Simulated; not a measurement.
# YNi, a composed functional: a self-consistent calculation at fixed positions

Program: an electronic-structure code (development build), plane waves with its own PAW datasets. The cell is a crystal's, with a point defect. It was generated, and needn't be a real material.

## Input

Lengths are in Å, energies in eV and positions fractional. Keys for the starting density, mixing and convergence are left out.

```yaml
crystal:
  lattice:
    - [-0.052757, 3.249945, 3.226062]
    - [3.192679, 0.065802, 3.107503]
    - [3.308021, 3.246729, -0.049541]
  atoms:
    - { symbol: "Y", position: [0.57996, 0.468954, 0.460476] }
    - { symbol: Ni, position: [0.286447, 0.250359, 0.322174] }
kpoints:
  mp_grid: { grid: [5, 5, 5], shift: [0.0, 0.0, 0.5] }
magnetization:
  spin_polarized: false
scf:
  occupations: { method: fermi_dirac }
  lower_state_search: "off"
hamiltonian:
  pseudopotentials: { kind: paw }
  xc: { exchange: { slater: 0.31, rpw86: 0.69 }, correlation: lda }
basis:
  ecutwfc: 420
```

## Result

- Free energy: -9731.9137 eV per cell, -4865.9568 eV per atom (its zero depends on the PAW datasets)
- Energy extrapolated to zero smearing: -9731.8749 eV per cell
- Valence electrons: 29
- k-points at the start of the run: 63
- Spin: not polarised

Electrons near each atom are the smooth valence density's integral over a sphere (radii in Å: Y 1.40, Ni 1.38). The spheres may overlap, only waves up to 11 Å⁻¹ are summed, and the values aren't ionic charges.

| Atom | Electrons |
|---|---|
| Y 1 | 8.86 |
| Ni 2 | 17.51 |

Long-wave Fourier components of the smooth valence density, as its integral over the cell times exp(-iG·r), in electrons:

| h k l | d, Å | Re | Im |
|---|---|---|---|
| 1 0 0 | 3.793 | -9.15 | -11.6 |
| 0 0 1 | 3.786 | -12.9 | -15.1 |
| 1 1 1 | 3.711 | 3.16 | 12.0 |
| 0 1 0 | 3.611 | -6.16 | -16.0 |
| 0 1 1 | 3.273 | -7.56 | 8.72 |
| 1 0 1 | 3.214 | -5.46 | 7.50 |
| 1 1 0 | 3.188 | -8.35 | 1.53 |
| 1 0 -1 | 2.346 | 14.4 | -0.03 |
| 1 1 2 | 2.317 | 8.62 | -9.95 |
| 2 1 1 | 2.289 | 10.1 | -11.1 |
| 1 -1 0 | 2.271 | 14.1 | -4.97 |
| 0 1 -1 | 2.239 | 13.9 | 4.82 |
| 1 2 1 | 2.226 | 12.3 | -6.76 |
| 0 1 2 | 2.002 | 6.09 | 4.53 |

This state isn't known to be the ground state.
